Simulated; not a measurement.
# Cu4S2O10, PBE +U: a self-consistent calculation at fixed positions

Program: an electronic-structure code (development build), plane waves with its own PAW datasets. The cell is strained, with displaced atoms. It was generated, and needn't be a real material.

## Input

Lengths are in Å, energies in eV and positions fractional. Keys for the starting density, mixing and convergence are left out.

```yaml
crystal:
  lattice:
    - [4.815445, 3.217833, -0.011817]
    - [4.820853, -3.225853, 0.003893]
    - [-0.607429, -3.205284, -6.58651]
  atoms:
    - { symbol: Cu, position: [0.508333, 0.992441, 0.006211], spin: 1.0 }
    - { symbol: Cu, position: [0.027128, 0.470985, 0.003374], spin: 1.0 }
    - { symbol: Cu, position: [0.877746, 0.081759, 0.791009], spin: 1.0 }
    - { symbol: Cu, position: [0.13623, 0.923416, 0.215456], spin: 1.0 }
    - { symbol: S, position: [0.283595, 0.599433, 0.682137], spin: 0.0 }
    - { symbol: S, position: [0.72188, 0.385365, 0.302802], spin: 0.0 }
    - { symbol: O, position: [0.47451, 0.70186, 0.78576], spin: 0.0 }
    - { symbol: O, position: [0.537742, 0.286705, 0.232876], spin: 0.0 }
    - { symbol: O, position: [0.858279, 0.295362, 0.528799], spin: 0.0 }
    - { symbol: O, position: [0.169928, 0.693332, 0.465213], spin: 0.0 }
    - { symbol: O, position: [0.14706, 0.148106, 0.99627], spin: 0.0 }
    - { symbol: O, position: [0.898057, 0.838448, 0.035663], spin: 0.0 }
    - { symbol: O, position: [0.423458, 0.299539, 0.759016], spin: 0.0 }
    - { symbol: O, position: [0.937623, 0.338169, 0.241834], spin: 0.0 }
    - { symbol: O, position: [0.575933, 0.709453, 0.252137], spin: 0.0 }
    - { symbol: O, position: [0.071015, 0.66291, 0.75821], spin: 0.0 }
kpoints:
  mp_grid: { grid: [4, 4, 3], shift: [0.0, 0.5, 0.5] }
magnetization:
  spin_polarized: true
scf:
  occupations: { method: fermi_dirac }
hamiltonian:
  pseudopotentials: { kind: paw }
  xc: pbe
  hubbard:
    projectors: all-electron-ortho-atomic
    sites: [{ species: Cu, l: d, u: 4.1, j: 0.67 }]
basis:
  ecutwfc: 420
```

## Result

- Free energy: -33964.8203 eV per cell, -2122.8013 eV per atom (its zero depends on the PAW datasets)
- Energy extrapolated to zero smearing: -33964.8134 eV per cell
- Valence electrons: 148
- k-points at the start of the run: 24
- Spin: collinear
- Total spin moment of the cell: about 2.0 μB

Electrons near each atom are the smooth valence density's integral over a sphere (radii in Å: Cu 1.40, S 1.32, O 0.95). The spheres may overlap, only waves up to 11 Å⁻¹ are summed, and the values aren't ionic charges. The spin moments are the program's own, from other spheres that don't overlap.

| Atom | Electrons | Spin moment, μB |
|---|---|---|
| Cu 1 | 18.65 | -0.57 |
| Cu 2 | 18.90 | 0.61 |
| Cu 3 | 18.38 | 0.59 |
| Cu 4 | 18.83 | 0.62 |
| S 5 | 10.15 | 0.00 |
| S 6 | 10.21 | 0.00 |
| O 7 | 5.85 | 0.01 |
| O 8 | 6.02 | 0.00 |
| O 9 | 5.92 | 0.02 |
| O 10 | 6.01 | 0.02 |
| O 11 | 5.76 | 0.20 |
| O 12 | 5.65 | 0.23 |
| O 13 | 5.89 | -0.01 |
| O 14 | 6.06 | 0.04 |
| O 15 | 5.73 | -0.04 |
| O 16 | 5.98 | 0.06 |

Long-wave Fourier components of the smooth valence density, as its integral over the cell times exp(-iG·r), in electrons:

| h k l | d, Å | Re | Im |
|---|---|---|---|
| 0 0 1 | 6.595 | 42.8 | -2.78 |
| 0 1 0 | 5.058 | 14.6 | -2.82 |
| 1 0 -1 | 5.038 | 11.8 | -2.55 |
| 1 0 0 | 4.876 | 24.5 | -4.42 |
| 0 1 1 | 4.867 | 23.0 | -4.06 |
| 1 1 0 | 4.798 | 10.1 | -1.97 |
| 1 1 -1 | 4.060 | -12.1 | -1.89 |
| 1 1 1 | 3.721 | -53.9 | 1.23 |
| 0 1 -1 | 3.493 | 10.3 | -0.38 |
| 1 0 -2 | 3.477 | 10.3 | -1.24 |
| 1 0 1 | 3.320 | -1.98 | -1.97 |
| 0 1 2 | 3.309 | -4.28 | -2.80 |
| 0 0 2 | 3.297 | -10.4 | -0.90 |
| 1 -1 -1 | 3.222 | 21.2 | 2.41 |

This state isn't known to be the ground state.
